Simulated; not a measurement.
# Ho4H8Ni4, r2SCAN: a self-consistent calculation at fixed positions

Program: an electronic-structure code (development build), plane waves with its own PAW datasets. The cell is a known structure type with other elements put in, at an estimated volume. It was generated, and needn't be a real material.

## Input

Lengths are in Å, energies in eV and positions fractional. Keys for the starting density, mixing and convergence are left out.

```yaml
crystal:
  lattice:
    - [0.0, 0.0, 7.777585]
    - [3.742279, 0.0, 0.0]
    - [1.871139, 7.047223, -3.888793]
  atoms:
    - { symbol: Ho, position: [0.2543, 0.0, 0.0] }
    - { symbol: Ho, position: [0.7457, 0.0, 0.0] }
    - { symbol: H, position: [0.0866, 0.4134, 0.1732] }
    - { symbol: H, position: [0.9134, 0.5866, 0.8268] }
    - { symbol: H, position: [0.5768, 0.4232, 0.1536] }
    - { symbol: H, position: [0.4232, 0.5768, 0.8464] }
    - { symbol: Ho, position: [0.7176, 0.7824, 0.4352] }
    - { symbol: Ho, position: [0.2824, 0.2176, 0.5648] }
    - { symbol: H, position: [0.6371, 0.2059, 0.5882] }
    - { symbol: H, position: [0.0489, 0.7941, 0.4118] }
    - { symbol: H, position: [0.3629, 0.7941, 0.4118] }
    - { symbol: H, position: [0.9511, 0.2059, 0.5882] }
    - { symbol: Ni, position: [0.3761, 0.3554, 0.2892] }
    - { symbol: Ni, position: [0.0869, 0.6446, 0.7108] }
    - { symbol: Ni, position: [0.6239, 0.6446, 0.7108] }
    - { symbol: Ni, position: [0.9131, 0.3554, 0.2892] }
kpoints:
  mp_grid: { grid: [3, 5, 3], shift: [0.0, 0.0, 0.0] }
magnetization:
  spin_polarized: false
scf:
  occupations: { method: fermi_dirac }
hamiltonian:
  pseudopotentials: { kind: paw }
  xc: r2scan
basis:
  ecutwfc: 500
```

## Result

- Free energy: -68820.4559 eV per cell, -4301.2785 eV per atom (its zero depends on the PAW datasets)
- Energy extrapolated to zero smearing: -68819.7174 eV per cell
- Valence electrons: 164
- k-points at the start of the run: 23 (the crystal's symmetry wasn't imposed)
- Spin: not polarised

Electrons near each atom are the smooth valence density's integral over a sphere (radii in Å: Ho 1.40, H 0.66, Ni 1.38). The spheres may overlap, only waves up to 11 Å⁻¹ are summed, and the values aren't ionic charges.

| Atom | Electrons |
|---|---|
| Ho 1 | 18.92 |
| Ho 2 | 18.92 |
| H 3 | 0.57 |
| H 4 | 0.57 |
| H 5 | 0.54 |
| H 6 | 0.54 |
| Ho 7 | 18.95 |
| Ho 8 | 18.95 |
| H 9 | 0.58 |
| H 10 | 0.58 |
| H 11 | 0.58 |
| H 12 | 0.58 |
| Ni 13 | 17.53 |
| Ni 14 | 17.53 |
| Ni 15 | 17.53 |
| Ni 16 | 17.53 |

Long-wave Fourier components of the smooth valence density, as its integral over the cell times exp(-iG·r), in electrons:

| h k l | d, Å | Re | Im |
|---|---|---|---|
| 0 0 1 | 7.047 | -14.8 | 0.00 |
| 1 0 -1 | 6.810 | -3.30 | 0.00 |
| 1 0 0 | 6.810 | -3.30 | 0.00 |
| 1 0 -2 | 4.021 | 9.32 | 0.00 |
| 1 0 1 | 4.021 | 9.32 | 0.00 |
| 2 0 -1 | 3.889 | -57.2 | 0.00 |
| 0 1 0 | 3.617 | -2.02 | 0.00 |
| 0 1 1 | 3.617 | -2.02 | 0.00 |
| 0 0 2 | 3.524 | -1.59 | 0.00 |
| 2 0 -2 | 3.405 | -40.3 | 0.00 |
| 2 0 0 | 3.405 | -40.3 | 0.00 |
| 1 -1 -1 | 3.372 | -35.0 | 0.00 |
| 1 1 0 | 3.372 | -35.0 | 0.00 |
| 1 1 -1 | 3.042 | 24.7 | 0.00 |

This state isn't known to be the ground state.
